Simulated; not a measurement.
# OsO6Ba, r2SCAN: a self-consistent calculation at fixed positions

Program: an electronic-structure code (development build), plane waves with its own PAW datasets. The system is an isolated atom, molecule or cluster in a periodic box.

## Input

Lengths are in Å, energies in eV and positions fractional. Keys for the starting density, mixing and convergence are left out.

```yaml
crystal:
  lattice:
    - [12.735242, 0.0, 0.0]
    - [0.0, 12.529882, 0.0]
    - [0.0, 0.0, 11.574615]
  atoms:
    - { symbol: Os, position: [0.530387433, 0.46790328, 0.50808604], spin: 2 }
    - { symbol: O, position: [0.403247229, 0.433157144, 0.431642215] }
    - { symbol: O, position: [0.566742178, 0.564164484, 0.396769257] }
    - { symbol: O, position: [0.655478501, 0.495552524, 0.592635616] }
    - { symbol: O, position: [0.606149168, 0.350168079, 0.424751285] }
    - { symbol: O, position: [0.495815976, 0.360229592, 0.620932109] }
    - { symbol: O, position: [0.463551559, 0.567661381, 0.593832611] }
    - { symbol: Ba, position: [0.344521499, 0.649831921, 0.379067891] }
kpoints:
  mp_grid: { grid: [1, 1, 1], shift: [0.0, 0.0, 0.0] }
magnetization:
  spin_polarized: true
scf:
  occupations: { method: fermi_dirac }
hamiltonian:
  pseudopotentials: { kind: paw }
  xc: r2scan
basis:
  ecutwfc: 500
```

## Result

- Free energy: -20760.9957 eV per cell, -2595.1245 eV per atom (its zero depends on the PAW datasets)
- Energy extrapolated to zero smearing: -20760.9897 eV per cell
- Valence electrons: 62
- k-points at the start of the run: 1
- Spin: collinear
- Total spin moment of the cell: about -2.0 μB

Electrons near each atom are the smooth valence density's integral over a sphere (radii in Å: Os 1.40, O 0.95, Ba 1.40). The spheres may overlap, only waves up to 11 Å⁻¹ are summed, and the values aren't ionic charges. The spin moments are the program's own, from other spheres that don't overlap.

| Atom | Electrons | Spin moment, μB |
|---|---|---|
| Os 1 | 16.00 | 0.16 |
| O 2 | 5.60 | 0.06 |
| O 3 | 5.64 | -0.01 |
| O 4 | 5.47 | -0.60 |
| O 5 | 5.38 | -0.80 |
| O 6 | 5.42 | -0.84 |
| O 7 | 5.66 | 0.15 |
| Ba 8 | 7.24 | 0.01 |

Long-wave Fourier components of the smooth valence density, as its integral over the cell times exp(-iG·r), in electrons:

| h k l | d, Å | Re | Im |
|---|---|---|---|
| 1 0 0 | 12.735 | -50.5 | 2.25 |
| 0 1 0 | 12.530 | -50.1 | -3.72 |
| 0 0 1 | 11.575 | -51.3 | -3.00 |
| 1 1 0 | 8.932 | 48.2 | 1.47 |
| 1 -1 0 | 8.932 | 34.6 | -8.77 |
| 1 0 1 | 8.566 | 37.6 | -2.28 |
| 1 0 -1 | 8.566 | 46.8 | -3.62 |
| 0 1 1 | 8.502 | 46.5 | 5.11 |
| 0 1 -1 | 8.502 | 37.8 | 3.55 |
| 1 1 1 | 7.071 | -39.7 | -4.36 |
| 1 1 -1 | 7.071 | -40.8 | 1.72 |
| 1 -1 1 | 7.071 | -23.6 | 11.9 |
| 1 -1 -1 | 7.071 | -36.5 | 5.33 |
| 2 0 0 | 6.368 | 25.8 | -5.11 |

This state isn't known to be the ground state.
